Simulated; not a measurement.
# Li2Si5Pd2Re, RPBE: a self-consistent calculation at fixed positions

Program: an electronic-structure code (development build), plane waves with its own PAW datasets. The cell is a crystal's, with a point defect. It was generated, and needn't be a real material.

## Input

Lengths are in Å, energies in eV and positions fractional. Keys for the starting density, mixing and convergence are left out.

```yaml
crystal:
  lattice:
    - [-1.953935, 2.08435, 5.19709]
    - [3.914977, 0.005937, 0.00046]
    - [0.011875, 8.022559, 0.128504]
  atoms:
    - { symbol: Li, position: [0.260292, 0.623532, 0.186908] }
    - { symbol: Li, position: [0.301078, 0.704183, 0.666152] }
    - { symbol: Si, position: [0.479205, 0.296677, 0.612817] }
    - { symbol: Si, position: [0.506675, 0.263672, 0.125533] }
    - { symbol: Si, position: [0.535117, 0.728737, 0.847286] }
    - { symbol: Si, position: [0.523605, 0.767622, 0.340771] }
    - { symbol: Pd, position: [0.041858, 0.022029, 0.999073] }
    - { symbol: Pd, position: [0.979708, 0.961525, 0.508847] }
    - { symbol: Si, position: [0.795644, 0.370222, 0.286238] }
    - { symbol: Re, position: [0.779802, 0.353637, 0.78136] }
kpoints:
  mp_grid: { grid: [4, 5, 3], shift: [0.0, 0.5, 0.5] }
magnetization:
  spin_polarized: false
scf:
  occupations: { method: fermi_dirac }
  lower_state_search: "off"
hamiltonian:
  pseudopotentials: { kind: paw }
  xc: rpbe
basis:
  ecutwfc: 420
```

## Result

- Free energy: -28442.5519 eV per cell, -2844.2552 eV per atom (its zero depends on the PAW datasets)
- Energy extrapolated to zero smearing: -28442.4484 eV per cell
- Valence electrons: 77
- k-points at the start of the run: 31
- Spin: not polarised

Electrons near each atom are the smooth valence density's integral over a sphere (radii in Å: Li 1.40, Si 1.40, Pd 1.40, Re 1.40). The spheres may overlap, only waves up to 11 Å⁻¹ are summed, and the values aren't ionic charges.

| Atom | Electrons |
|---|---|
| Li 1 | 3.41 |
| Li 2 | 3.55 |
| Si 3 | 3.36 |
| Si 4 | 3.36 |
| Si 5 | 3.70 |
| Si 6 | 3.41 |
| Pd 7 | 16.97 |
| Pd 8 | 17.06 |
| Si 9 | 3.45 |
| Re 10 | 13.73 |

Long-wave Fourier components of the smooth valence density, as its integral over the cell times exp(-iG·r), in electrons:

| h k l | d, Å | Re | Im |
|---|---|---|---|
| 0 0 1 | 7.397 | 1.54 | 10.7 |
| 1 0 1 | 5.308 | -9.19 | -1.37 |
| 1 0 0 | 5.163 | 21.9 | 8.27 |
| 1 0 2 | 3.779 | 17.4 | -9.76 |
| 0 0 2 | 3.698 | 12.4 | -0.35 |
| 0 1 0 | 3.661 | 16.3 | -4.20 |
| 1 -1 0 | 3.660 | 14.4 | -5.51 |
| 1 0 -1 | 3.625 | 8.43 | -4.82 |
| 0 1 1 | 3.480 | 4.83 | -9.97 |
| 1 -1 1 | 3.472 | 2.81 | -6.45 |
| 1 -1 -1 | 3.118 | -4.77 | 4.48 |
| 0 1 -1 | 3.112 | -6.08 | -2.94 |
| 0 1 2 | 2.805 | 29.6 | 3.31 |
| 2 0 1 | 2.798 | -5.37 | -14.1 |

This state isn't known to be the ground state.
